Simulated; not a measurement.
# Ge2O2Si, r2SCAN: a self-consistent calculation at fixed positions

Program: an electronic-structure code (development build), plane waves with its own PAW datasets. The cell is a crystal's, with a point defect. It was generated, and needn't be a real material.

## Input

Lengths are in Å, energies in eV and positions fractional. Keys for the starting density, mixing and convergence are left out.

```yaml
crystal:
  lattice:
    - [-2.498465, 5.011831, 2.533844]
    - [2.51575, 0.019475, 2.512179]
    - [2.511357, 2.500428, 0.023867]
  atoms:
    - { symbol: Ge, position: [0.246092, 0.735309, 0.52463] }
    - { symbol: Ge, position: [0.76255, 0.143926, 0.58075] }
    - { symbol: O, position: [0.002471, 0.923661, 0.016191] }
    - { symbol: O, position: [0.464259, 0.512457, 0.92609] }
    - { symbol: Si, position: [0.652934, 0.856867, 0.215691] }
kpoints:
  mp_grid: { grid: [3, 6, 6], shift: [0.0, 0.5, 0.0] }
magnetization:
  spin_polarized: false
scf:
  occupations: { method: methfessel_paxton, width: 0.1861 }
  lower_state_search: "off"
hamiltonian:
  pseudopotentials: { kind: paw }
  xc: r2scan
basis:
  ecutwfc: 500
```

## Result

- Free energy: -10372.6278 eV per cell, -2074.5256 eV per atom (its zero depends on the PAW datasets)
- Energy extrapolated to zero smearing: -10372.6286 eV per cell
- Valence electrons: 44
- k-points at the start of the run: 54
- Spin: not polarised

Electrons near each atom are the smooth valence density's integral over a sphere (radii in Å: Ge 1.40, O 0.95, Si 1.40). The spheres may overlap, only waves up to 11 Å⁻¹ are summed, and the values aren't ionic charges.

| Atom | Electrons |
|---|---|
| Ge 1 | 12.74 |
| Ge 2 | 13.74 |
| O 3 | 5.57 |
| O 4 | 5.63 |
| Si 5 | 4.71 |

Long-wave Fourier components of the smooth valence density, as its integral over the cell times exp(-iG·r), in electrons:

| h k l | d, Å | Re | Im |
|---|---|---|---|
| 1 0 0 | 5.797 | -0.23 | 1.07 |
| 0 1 1 | 3.034 | -1.03 | -0.56 |
| 0 1 0 | 3.014 | 5.35 | 5.24 |
| 1 0 1 | 3.003 | -2.48 | -1.04 |
| 1 1 1 | 2.912 | -11.4 | 4.53 |
| 2 0 0 | 2.898 | -11.0 | 1.72 |
| 1 -1 0 | 2.882 | -8.17 | 7.21 |
| 0 0 1 | 2.875 | -8.98 | 6.55 |
| 1 -1 -1 | 2.509 | 24.0 | -3.09 |
| 1 1 0 | 2.506 | 22.5 | 8.29 |
| 2 0 1 | 2.498 | 21.1 | -3.53 |
| 2 1 1 | 2.314 | 0.92 | -1.83 |
| 2 -1 0 | 2.293 | -5.89 | -1.22 |
| 1 0 -1 | 2.290 | 1.78 | 1.65 |

This state isn't known to be the ground state.
